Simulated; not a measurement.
# K2NaAlF6, B3LYP5: a self-consistent calculation at fixed positions

Program: an electronic-structure code (development build), plane waves with its own PAW datasets. The cell matches entry 9009341 of the Crystallography Open Database, at 0.991 times its volume per atom.

## Input

Lengths are in Å, energies in eV and positions fractional. Keys for the starting density, mixing and convergence are left out.

```yaml
crystal:
  lattice:
    - [0.0, 4.045336, 4.045336]
    - [4.045336, 0.0, 4.045336]
    - [4.045336, 4.045336, 0.0]
  atoms:
    - { symbol: K, position: [0.25, 0.25, 0.25] }
    - { symbol: K, position: [0.75, 0.75, 0.75] }
    - { symbol: Na, position: [0.5, 0.5, 0.5] }
    - { symbol: Al, position: [0.0, 0.0, 0.0] }
    - { symbol: F, position: [0.7775, 0.2225, 0.2225] }
    - { symbol: F, position: [0.2225, 0.7775, 0.2225] }
    - { symbol: F, position: [0.2225, 0.7775, 0.7775] }
    - { symbol: F, position: [0.7775, 0.2225, 0.7775] }
    - { symbol: F, position: [0.2225, 0.2225, 0.7775] }
    - { symbol: F, position: [0.7775, 0.7775, 0.2225] }
kpoints:
  mp_grid: { grid: [2, 2, 2], shift: [0, 0, 0] }
magnetization:
  spin_polarized: false
scf:
  occupations: { method: fermi_dirac }
hamiltonian:
  pseudopotentials: { kind: paw }
  xc: b3lyp5
basis:
  ecutwfc: 420
```

## Result

The hybrid ran on the mesh above. Its free energy and density were then corrected to a 4×4×4 mesh, by adding the change that a BLYP run showed between the two meshes.

- Free energy: -9988.6008 eV per cell, -998.8601 eV per atom (its zero depends on the PAW datasets)
- Valence electrons: 72
- k-points at the start of the run: 3
- Spin: not polarised

Electrons near each atom are the smooth valence density's integral over a sphere (radii in Å: K 1.40, Na 1.40, Al 1.40, F 0.96). The spheres may overlap, only waves up to 11 Å⁻¹ are summed, and the values aren't ionic charges.

| Atom | Electrons |
|---|---|
| K 1 | 7.83 |
| K 2 | 7.83 |
| Na 3 | 8.51 |
| Al 4 | 4.86 |
| F 5 | 6.80 |
| F 6 | 6.80 |
| F 7 | 6.80 |
| F 8 | 6.80 |
| F 9 | 6.80 |
| F 10 | 6.80 |

Long-wave Fourier components of the smooth valence density, as its integral over the cell times exp(-iG·r), in electrons:

| h k l | d, Å | Re | Im |
|---|---|---|---|
| 0 0 1 | 4.671 | 0.27 | 0.00 |
| 0 1 0 | 4.671 | 0.27 | 0.00 |
| 1 0 0 | 4.671 | 0.27 | 0.00 |
| 1 1 1 | 4.671 | 0.27 | 0.00 |
| 0 1 1 | 4.045 | 9.04 | 0.00 |
| 1 0 1 | 4.045 | 9.04 | 0.00 |
| 1 1 0 | 4.045 | 9.04 | 0.00 |
| 0 1 -1 | 2.861 | 6.97 | 0.00 |
| 1 0 -1 | 2.861 | 6.97 | 0.00 |
| 1 1 2 | 2.861 | 6.97 | 0.00 |
| 1 2 1 | 2.861 | 6.97 | 0.00 |
| 1 -1 0 | 2.861 | 6.97 | 0.00 |
| 2 1 1 | 2.861 | 6.97 | 0.00 |
| 0 1 2 | 2.439 | -7.45 | 0.00 |

This state isn't known to be the ground state.
